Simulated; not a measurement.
# Na6Mg3C6O18, PBE: a self-consistent calculation at fixed positions

Program: an electronic-structure code (development build), plane waves with its own PAW datasets. The cell is a slab in vacuum. It was generated, and needn't be a real material.

## Input

Lengths are in Å, energies in eV and positions fractional. Keys for the starting density, mixing and convergence are left out.

```yaml
crystal:
  lattice:
    - [6.223611, 0.0, 0.0]
    - [-0.019106, -4.990609, 0.0]
    - [0.0, 0.0, 27.69326122]
  atoms:
    - { symbol: Na, position: [0.581189, 0.147462, 0.30693388] }
    - { symbol: Na, position: [0.255981, 0.654565, 0.44743129] }
    - { symbol: Na, position: [0.933497, 0.154054, 0.583229] }
    - { symbol: Na, position: [0.294889, 0.648439, 0.33124603] }
    - { symbol: Na, position: [0.996621, 0.157309, 0.47539456] }
    - { symbol: Na, position: [0.671254, 0.643771, 0.61247143] }
    - { symbol: Mg, position: [0.776456, 0.66185, 0.39273977] }
    - { symbol: Mg, position: [0.454982, 0.149255, 0.5284297] }
    - { symbol: Mg, position: [0.142487, 0.643087, 0.66738469] }
    - { symbol: C, position: [0.488535, 0.153961, 0.41526833] }
    - { symbol: C, position: [0.1747, 0.651905, 0.55230192] }
    - { symbol: C, position: [0.839392, 0.168964, 0.69306613] }
    - { symbol: C, position: [0.050149, 0.134484, 0.36411307] }
    - { symbol: C, position: [0.740037, 0.64795, 0.50431543] }
    - { symbol: C, position: [0.435266, 0.150042, 0.64177394] }
    - { symbol: O, position: [0.506441, 0.898658, 0.40445017] }
    - { symbol: O, position: [0.185189, 0.407003, 0.54051996] }
    - { symbol: O, position: [0.881074, 0.899817, 0.67907124] }
    - { symbol: O, position: [0.703146, 0.719316, 0.31951178] }
    - { symbol: O, position: [0.402486, 0.221118, 0.45523087] }
    - { symbol: O, position: [0.076141, 0.720937, 0.59171056] }
    - { symbol: O, position: [0.550195, 0.326647, 0.38941905] }
    - { symbol: O, position: [0.233411, 0.830065, 0.5217123] }
    - { symbol: O, position: [0.906834, 0.330423, 0.66364613] }
    - { symbol: O, position: [0.047316, 0.405359, 0.37803905] }
    - { symbol: O, position: [0.719359, 0.897947, 0.51618396] }
    - { symbol: O, position: [0.401196, 0.396345, 0.65596405] }
    - { symbol: O, position: [0.144886, 0.086201, 0.32518411] }
    - { symbol: O, position: [0.841409, 0.579117, 0.46515326] }
    - { symbol: O, position: [0.529379, 0.071406, 0.60202607] }
    - { symbol: O, position: [0.005076, 0.949687, 0.39479986] }
    - { symbol: O, position: [0.680304, 0.46155, 0.53329637] }
    - { symbol: O, position: [0.363536, 0.982036, 0.67338389] }
kpoints:
  mp_grid: { grid: [3, 4, 1], shift: [0.0, 0.5, 0.0] }
magnetization:
  spin_polarized: false
scf:
  occupations: { method: fermi_dirac, width: 0.0405 }
  lower_state_search: "off"
hamiltonian:
  pseudopotentials: { kind: paw }
  xc: pbe
efield:
  axis: 3
  dipole_correction: true
basis:
  ecutwfc: 420
```

## Result

- Free energy: -26417.1098 eV per cell, -800.5185 eV per atom (its zero depends on the PAW datasets)
- Energy extrapolated to zero smearing: -26417.0421 eV per cell
- Valence electrons: 216
- k-points at the start of the run: 6
- Spin: not polarised

Electrons near each atom are the smooth valence density's integral over a sphere (radii in Å: Na 1.40, Mg 1.40, C 1.06, O 0.95). The spheres may overlap, only waves up to 11 Å⁻¹ are summed, and the values aren't ionic charges.

| Atom | Electrons |
|---|---|
| Na 1 | 8.22 |
| Na 2 | 8.40 |
| Na 3 | 8.34 |
| Na 4 | 8.26 |
| Na 5 | 8.33 |
| Na 6 | 8.34 |
| Mg 7 | 9.48 |
| Mg 8 | 9.40 |
| Mg 9 | 9.13 |
| C 10 | 6.38 |
| C 11 | 6.01 |
| C 12 | 4.81 |
| C 13 | 5.71 |
| C 14 | 5.87 |
| C 15 | 5.77 |
| O 16 | 5.93 |
| O 17 | 6.02 |
| O 18 | 5.72 |
| O 19 | 5.43 |
| O 20 | 6.01 |
| O 21 | 5.96 |
| O 22 | 6.14 |
| O 23 | 6.00 |
| O 24 | 6.01 |
| O 25 | 5.81 |
| O 26 | 5.97 |
| O 27 | 5.94 |
| O 28 | 5.96 |
| O 29 | 5.97 |
| O 30 | 5.94 |
| O 31 | 5.98 |
| O 32 | 6.00 |
| O 33 | 5.92 |

Long-wave Fourier components of the smooth valence density, as its integral over the cell times exp(-iG·r), in electrons:

| h k l | d, Å | Re | Im |
|---|---|---|---|
| 0 0 1 | 27.693 | -160 | 0.23 |
| 0 0 2 | 13.847 | 42.8 | -0.11 |
| 0 0 3 | 9.231 | 37.2 | -0.89 |
| 0 0 4 | 6.923 | -34.2 | 1.90 |
| 1 0 0 | 6.224 | 0.01 | -0.84 |
| 1 0 1 | 6.072 | 0.69 | 9.06 |
| 1 0 -1 | 6.072 | -1.27 | -7.43 |
| 1 0 2 | 5.676 | -0.05 | -4.70 |
| 1 0 -2 | 5.676 | 0.54 | 4.41 |
| 0 0 5 | 5.539 | -11.2 | 0.20 |
| 1 0 3 | 5.160 | -0.62 | -6.69 |
| 1 0 -3 | 5.160 | 2.78 | 5.60 |
| 0 1 0 | 4.991 | 4.67 | 1.24 |
| 0 1 1 | 4.912 | 0.71 | -1.68 |

This state isn't known to be the ground state.
